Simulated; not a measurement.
# Rb2KF6Tl, PBEsol: a self-consistent calculation at fixed positions

Program: an electronic-structure code (development build), plane waves with its own PAW datasets. The cell is a known structure type with other elements put in, at an estimated volume. It was generated, and needn't be a real material.

## Input

Lengths are in Å, energies in eV and positions fractional. Keys for the starting density, mixing and convergence are left out.

```yaml
crystal:
  lattice:
    - [0.0, 4.5938, 4.5938]
    - [4.5938, 0.0, 4.5938]
    - [4.5938, 4.5938, 0.0]
  atoms:
    - { symbol: Rb, position: [0.25, 0.25, 0.25] }
    - { symbol: Rb, position: [0.75, 0.75, 0.75] }
    - { symbol: K, position: [0.5, 0.5, 0.5] }
    - { symbol: F, position: [0.78, 0.22, 0.22] }
    - { symbol: F, position: [0.22, 0.78, 0.22] }
    - { symbol: F, position: [0.22, 0.78, 0.78] }
    - { symbol: F, position: [0.78, 0.22, 0.78] }
    - { symbol: F, position: [0.22, 0.22, 0.78] }
    - { symbol: F, position: [0.78, 0.78, 0.22] }
    - { symbol: Tl, position: [0.0, 0.0, 0.0] }
kpoints:
  mp_grid: { grid: [4, 4, 4], shift: [0.0, 0.0, 0.0] }
magnetization:
  spin_polarized: false
scf:
  occupations: { method: gaussian, width: 0.0661 }
  lower_state_search: "off"
hamiltonian:
  pseudopotentials: { kind: paw }
  xc: pbesol
total_charge: -1
basis:
  ecutwfc: 420
```

## Result

- Free energy: -24047.0487 eV per cell, -2404.7049 eV per atom (its zero depends on the PAW datasets)
- Energy extrapolated to zero smearing: -24047.0436 eV per cell
- Valence electrons: 83
- k-points at the start of the run: 8
- Spin: not polarised

Electrons near each atom are the smooth valence density's integral over a sphere (radii in Å: Rb 1.40, K 1.40, F 0.96, Tl 1.40). The spheres may overlap, only waves up to 11 Å⁻¹ are summed, and the values aren't ionic charges.

| Atom | Electrons |
|---|---|
| Rb 1 | 7.46 |
| Rb 2 | 7.46 |
| K 3 | 7.93 |
| F 4 | 6.73 |
| F 5 | 6.73 |
| F 6 | 6.73 |
| F 7 | 6.73 |
| F 8 | 6.73 |
| F 9 | 6.73 |
| Tl 10 | 12.09 |

Long-wave Fourier components of the smooth valence density, as its integral over the cell times exp(-iG·r), in electrons:

| h k l | d, Å | Re | Im |
|---|---|---|---|
| 0 0 1 | 5.304 | 10.5 | 0.00 |
| 0 1 0 | 5.304 | 10.5 | 0.00 |
| 1 0 0 | 5.304 | 10.5 | 0.00 |
| 1 1 1 | 5.304 | 10.5 | 0.00 |
| 0 1 1 | 4.594 | 17.8 | 0.00 |
| 1 0 1 | 4.594 | 17.8 | 0.00 |
| 1 1 0 | 4.594 | 17.8 | 0.00 |
| 0 1 -1 | 3.248 | 12.1 | 0.00 |
| 1 0 -1 | 3.248 | 12.1 | 0.00 |
| 1 1 2 | 3.248 | 12.1 | 0.00 |
| 1 2 1 | 3.248 | 12.1 | 0.00 |
| 1 -1 0 | 3.248 | 12.1 | 0.00 |
| 2 1 1 | 3.248 | 12.1 | 0.00 |
| 0 1 2 | 2.770 | -0.04 | 0.00 |

This state isn't known to be the ground state.
